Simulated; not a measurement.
# Li2V2O6, RPBE +U: a self-consistent calculation at fixed positions

Program: an electronic-structure code (development build), plane waves with its own PAW datasets. The cell is a known structure type with other elements put in, at an estimated volume. It was generated, and needn't be a real material.

## Input

Lengths are in Å, energies in eV and positions fractional. Keys for the starting density, mixing and convergence are left out.

```yaml
crystal:
  lattice:
    - [5.22061714, 0.0, 0.0]
    - [-2.61030806, 4.521194, 0.0]
    - [-2.61030806, 1.50706467, 4.57527343]
  atoms:
    - { symbol: Li, position: [0.285, 0.715, 0.855] }
    - { symbol: Li, position: [0.785, 0.215, 0.355] }
    - { symbol: V, position: [0.009, 0.991, 0.027], spin: 2.0 }
    - { symbol: V, position: [0.509, 0.491, 0.527], spin: 2.0 }
    - { symbol: O, position: [0.1397, 0.2466, 0.2499] }
    - { symbol: O, position: [0.7534, 0.6432, 0.2499] }
    - { symbol: O, position: [0.3568, 0.8603, 0.2499] }
    - { symbol: O, position: [0.2534, 0.3603, 0.7499] }
    - { symbol: O, position: [0.8568, 0.7466, 0.7499] }
    - { symbol: O, position: [0.6397, 0.1432, 0.7499] }
kpoints:
  mp_grid: { grid: [4, 4, 4], shift: [0.0, 0.0, 0.0] }
magnetization:
  spin_polarized: true
scf:
  occupations: { method: fermi_dirac, width: 0.0297 }
  lower_state_search: "off"
hamiltonian:
  pseudopotentials: { kind: paw }
  xc: rpbe
  hubbard:
    projectors: all-electron-ortho-atomic
    sites: [{ species: V, l: d, u: 3.16, j: 0.44 }]
basis:
  ecutwfc: 420
```

## Result

- Free energy: -9660.3069 eV per cell, -966.0307 eV per atom (its zero depends on the PAW datasets)
- Energy extrapolated to zero smearing: -9660.3069 eV per cell
- Valence electrons: 68
- k-points at the start of the run: 13
- Spin: collinear, with every site's spin moment under 0.01 μB

Electrons near each atom are the smooth valence density's integral over a sphere (radii in Å: Li 1.40, V 1.40, O 0.95). The spheres may overlap, only waves up to 11 Å⁻¹ are summed, and the values aren't ionic charges.

| Atom | Electrons |
|---|---|
| Li 1 | 2.90 |
| Li 2 | 2.90 |
| V 3 | 12.87 |
| V 4 | 12.87 |
| O 5 | 5.63 |
| O 6 | 5.63 |
| O 7 | 5.63 |
| O 8 | 5.63 |
| O 9 | 5.63 |
| O 10 | 5.63 |

Long-wave Fourier components of the smooth valence density, as the integral over the cell of the density times exp(-iG·r), in electrons:

| h k l | d, Å | Re | Im |
|---|---|---|---|
| 1 -1 0 | 3.776 | 20.2 | -0.77 |
| 0 1 1 | 3.776 | 20.2 | -0.77 |
| 1 0 -1 | 3.776 | 20.2 | 0.77 |
| 0 1 -1 | 2.733 | 12.2 | 6.50 |
| 1 0 1 | 2.733 | 12.2 | -6.50 |
| 1 -1 -2 | 2.733 | 12.2 | 6.50 |
| 1 1 0 | 2.610 | 7.04 | 0.00 |
| 1 -2 -1 | 2.610 | 7.04 | 0.00 |
| 2 -1 -1 | 2.610 | 7.04 | 0.00 |
| 0 0 2 | 2.288 | -9.96 | -1.29 |
| 1 1 1 | 2.267 | -15.7 | -0.04 |
| 1 -2 0 | 2.267 | -15.7 | -0.04 |
| 1 1 -1 | 2.267 | 15.7 | -0.04 |
| 1 -2 -2 | 2.267 | 15.7 | -0.04 |

This state isn't known to be the ground state.
